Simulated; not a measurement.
# Be2Li2P2, PBEsol: a self-consistent calculation at fixed positions

Program: an electronic-structure code (development build), plane waves with its own PAW datasets. The cell is a known structure type with other elements put in, at an estimated volume, with no exact symmetry. It was generated, and needn't be a real material.

## Input

Lengths are in Å, energies in eV and positions fractional. Keys for the starting density, mixing and convergence are left out.

```yaml
crystal:
  lattice:
    - [3.58526468, -0.07079993, 0.01016603]
    - [-0.07079993, 3.53926791, 0.02569921]
    - [0.01695387, 0.04285806, 6.11657961]
  atoms:
    - { symbol: Be, position: [0.962061, 0.005728, 0.008842] }
    - { symbol: Be, position: [0.461444, 0.505616, 0.003244] }
    - { symbol: Li, position: [0.442556, 0.974693, 0.659789] }
    - { symbol: Li, position: [0.935049, 0.592407, 0.378658] }
    - { symbol: P, position: [0.596868, 0.01277, 0.280087] }
    - { symbol: P, position: [0.998066, 0.498353, 0.806438] }
kpoints:
  mp_grid: { grid: [5, 5, 3], shift: [0.5, 0.5, 0.0] }
magnetization:
  spin_polarized: false
scf:
  occupations: { method: fermi_dirac }
  lower_state_search: "off"
hamiltonian:
  pseudopotentials: { kind: paw }
  xc: pbesol
basis:
  ecutwfc: 420
```

## Result

- Free energy: -2068.8955 eV per cell, -344.8159 eV per atom (its zero depends on the PAW datasets)
- Energy extrapolated to zero smearing: -2068.8908 eV per cell
- Valence electrons: 20
- k-points at the start of the run: 38
- Spin: not polarised

Electrons near each atom are the smooth valence density's integral over a sphere (radii in Å: Be 1.31, Li 1.40, P 1.39). The spheres may overlap, only waves up to 11 Å⁻¹ are summed, and the values aren't ionic charges.

| Atom | Electrons |
|---|---|
| Be 1 | 2.25 |
| Be 2 | 2.08 |
| Li 3 | 2.91 |
| Li 4 | 3.22 |
| P 5 | 4.65 |
| P 6 | 4.84 |

Long-wave Fourier components of the smooth valence density, as the integral over the cell of the density times exp(-iG·r), in electrons:

| h k l | d, Å | Re | Im |
|---|---|---|---|
| 0 0 1 | 6.116 | 0.35 | 0.00 |
| 1 0 0 | 3.583 | 0.46 | 1.60 |
| 0 1 0 | 3.537 | 0.30 | 1.25 |
| 1 0 1 | 3.100 | 2.98 | 0.35 |
| 1 0 -1 | 3.083 | -1.53 | -1.08 |
| 0 1 1 | 3.081 | -0.55 | -2.03 |
| 0 0 2 | 3.058 | -2.82 | 2.10 |
| 0 1 -1 | 3.043 | -1.21 | 0.14 |
| 1 -1 0 | 2.569 | -4.16 | -0.92 |
| 1 1 0 | 2.469 | -4.37 | 0.24 |
| 1 -1 -1 | 2.374 | 2.00 | 2.12 |
| 1 -1 1 | 2.363 | 1.52 | 0.31 |
| 1 0 2 | 2.333 | -0.58 | 2.96 |
| 0 1 2 | 2.330 | -1.52 | -3.15 |

This state isn't known to be the ground state.
